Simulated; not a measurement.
# Ta2Cd2Br2Se4, PBE: a self-consistent calculation at fixed positions

Program: an electronic-structure code (development build), plane waves with its own PAW datasets. The cell is a known structure type with other elements put in, then strained and with its atoms displaced. It was generated, and needn't be a real material.

## Input

Lengths are in Å, energies in eV and positions fractional. Keys for the starting density, mixing and convergence are left out.

```yaml
crystal:
  lattice:
    - [-0.058944, 3.868565, 0.01027]
    - [6.319502, -2.031282, 0.025624]
    - [0.136044, -0.028042, -9.530668]
  atoms:
    - { symbol: Ta, position: [0.333836, 0.538392, 0.297151] }
    - { symbol: Ta, position: [0.717119, 0.417511, 0.69271] }
    - { symbol: Cd, position: [0.000735, 0.991055, 0.003249] }
    - { symbol: Cd, position: [0.003918, 0.020522, 0.497407] }
    - { symbol: Br, position: [0.377936, 0.702677, 0.933706] }
    - { symbol: Br, position: [0.673161, 0.27299, 0.089409] }
    - { symbol: Se, position: [0.362632, 0.706015, 0.560884] }
    - { symbol: Se, position: [0.626304, 0.291905, 0.437622] }
    - { symbol: Se, position: [0.903962, 0.81331, 0.254609] }
    - { symbol: Se, position: [0.093621, 0.18887, 0.755212] }
kpoints:
  mp_grid: { grid: [5, 3, 2], shift: [0.0, 0.5, 0.5] }
magnetization:
  spin_polarized: false
scf:
  occupations: { method: fermi_dirac }
  lower_state_search: "off"
hamiltonian:
  pseudopotentials: { kind: paw }
  xc: pbe
basis:
  ecutwfc: 420
```

## Result

- Free energy: -63817.7645 eV per cell, -6381.7764 eV per atom (its zero depends on the PAW datasets)
- Energy extrapolated to zero smearing: -63817.6207 eV per cell
- Valence electrons: 144
- k-points at the start of the run: 15
- Spin: not polarised

Electrons near each atom are the smooth valence density's integral over a sphere (radii in Å: Ta 1.40, Cd 1.40, Br 1.40, Se 1.40). The spheres may overlap, only waves up to 11 Å⁻¹ are summed, and the values aren't ionic charges.

| Atom | Electrons |
|---|---|
| Ta 1 | 10.99 |
| Ta 2 | 11.09 |
| Cd 3 | 18.77 |
| Cd 4 | 18.83 |
| Br 5 | 6.08 |
| Br 6 | 6.09 |
| Se 7 | 15.03 |
| Se 8 | 15.25 |
| Se 9 | 15.23 |
| Se 10 | 15.31 |

Long-wave Fourier components of the smooth valence density, as its integral over the cell times exp(-iG·r), in electrons:

| h k l | d, Å | Re | Im |
|---|---|---|---|
| 0 0 1 | 9.531 | -24.7 | -1.88 |
| 0 1 0 | 6.288 | 16.7 | -4.32 |
| 0 1 1 | 5.271 | 28.7 | 3.71 |
| 0 1 -1 | 5.226 | -6.90 | 3.52 |
| 0 0 2 | 4.766 | 16.2 | -0.06 |
| 0 1 2 | 3.815 | 33.7 | 1.80 |
| 0 1 -2 | 3.781 | 20.3 | 0.95 |
| 1 -1 0 | 3.728 | 32.6 | 1.85 |
| 1 0 0 | 3.665 | 23.5 | 0.84 |
| 1 -1 -1 | 3.482 | 17.4 | 4.13 |
| 1 -1 1 | 3.463 | -1.57 | -4.37 |
| 1 0 -1 | 3.424 | 3.20 | -1.75 |
| 1 0 1 | 3.418 | 22.2 | 2.02 |
| 0 0 3 | 3.177 | 3.20 | -0.69 |

This state isn't known to be the ground state.
